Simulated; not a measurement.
# Cs2SbAgCl6, r2SCAN: a self-consistent calculation at fixed positions

Program: an electronic-structure code (development build), plane waves with its own PAW datasets. The cell is strained, with displaced atoms. It was generated, and needn't be a real material.

## Input

Lengths are in Å, energies in eV and positions fractional. Keys for the starting density, mixing and convergence are left out.

```yaml
crystal:
  lattice:
    - [-0.026638, 5.316139, 5.341505]
    - [5.341221, 0.020041, 5.294826]
    - [5.355426, 5.283665, 0.005835]
  atoms:
    - { symbol: Cs, position: [0.280119, 0.282084, 0.189428] }
    - { symbol: Cs, position: [0.735215, 0.780128, 0.752507] }
    - { symbol: Sb, position: [0.984261, 0.003874, 0.005512] }
    - { symbol: Ag, position: [0.524243, 0.505842, 0.469191] }
    - { symbol: Cl, position: [0.793191, 0.227556, 0.20332] }
    - { symbol: Cl, position: [0.230992, 0.804201, 0.223504] }
    - { symbol: Cl, position: [0.297913, 0.721651, 0.740725] }
    - { symbol: Cl, position: [0.725882, 0.267246, 0.767335] }
    - { symbol: Cl, position: [0.251236, 0.252849, 0.74833] }
    - { symbol: Cl, position: [0.734964, 0.714855, 0.288089] }
kpoints:
  mp_grid: { grid: [3, 3, 3], shift: [0.0, 0.5, 0.0] }
magnetization:
  spin_polarized: false
scf:
  occupations: { method: fermi_dirac }
  lower_state_search: "off"
hamiltonian:
  pseudopotentials: { kind: paw }
  xc: r2scan
basis:
  ecutwfc: 500
```

## Result

- Free energy: -31989.9669 eV per cell, -3198.9967 eV per atom (its zero depends on the PAW datasets)
- Energy extrapolated to zero smearing: -31989.9669 eV per cell
- Valence electrons: 94
- k-points at the start of the run: 14
- Spin: not polarised

Electrons near each atom are the smooth valence density's integral over a sphere (radii in Å: Cs 1.40, Sb 1.40, Ag 1.40, Cl 1.28). The spheres may overlap, only waves up to 11 Å⁻¹ are summed, and the values aren't ionic charges.

| Atom | Electrons |
|---|---|
| Cs 1 | 6.68 |
| Cs 2 | 6.67 |
| Sb 3 | 12.96 |
| Ag 4 | 18.05 |
| Cl 5 | 6.33 |
| Cl 6 | 6.26 |
| Cl 7 | 6.23 |
| Cl 8 | 6.25 |
| Cl 9 | 6.20 |
| Cl 10 | 6.32 |

Long-wave Fourier components of the smooth valence density, as its integral over the cell times exp(-iG·r), in electrons:

| h k l | d, Å | Re | Im |
|---|---|---|---|
| 1 0 0 | 6.186 | -7.05 | 3.75 |
| 1 1 1 | 6.145 | -4.12 | 0.74 |
| 0 0 1 | 6.136 | 0.09 | -2.56 |
| 0 1 0 | 6.114 | -4.70 | -0.03 |
| 0 1 1 | 5.362 | 28.3 | -4.09 |
| 1 1 0 | 5.315 | 27.9 | -3.37 |
| 1 0 1 | 5.290 | 27.8 | -4.07 |
| 1 0 -1 | 3.789 | 23.6 | -1.82 |
| 1 -1 0 | 3.770 | 25.3 | 1.03 |
| 2 1 1 | 3.768 | 23.5 | -5.15 |
| 1 1 2 | 3.761 | 24.0 | 1.52 |
| 1 2 1 | 3.760 | 23.8 | -8.08 |
| 0 1 -1 | 3.731 | 23.8 | -6.10 |
| 1 -1 -1 | 3.238 | -2.47 | 5.79 |

This state isn't known to be the ground state.
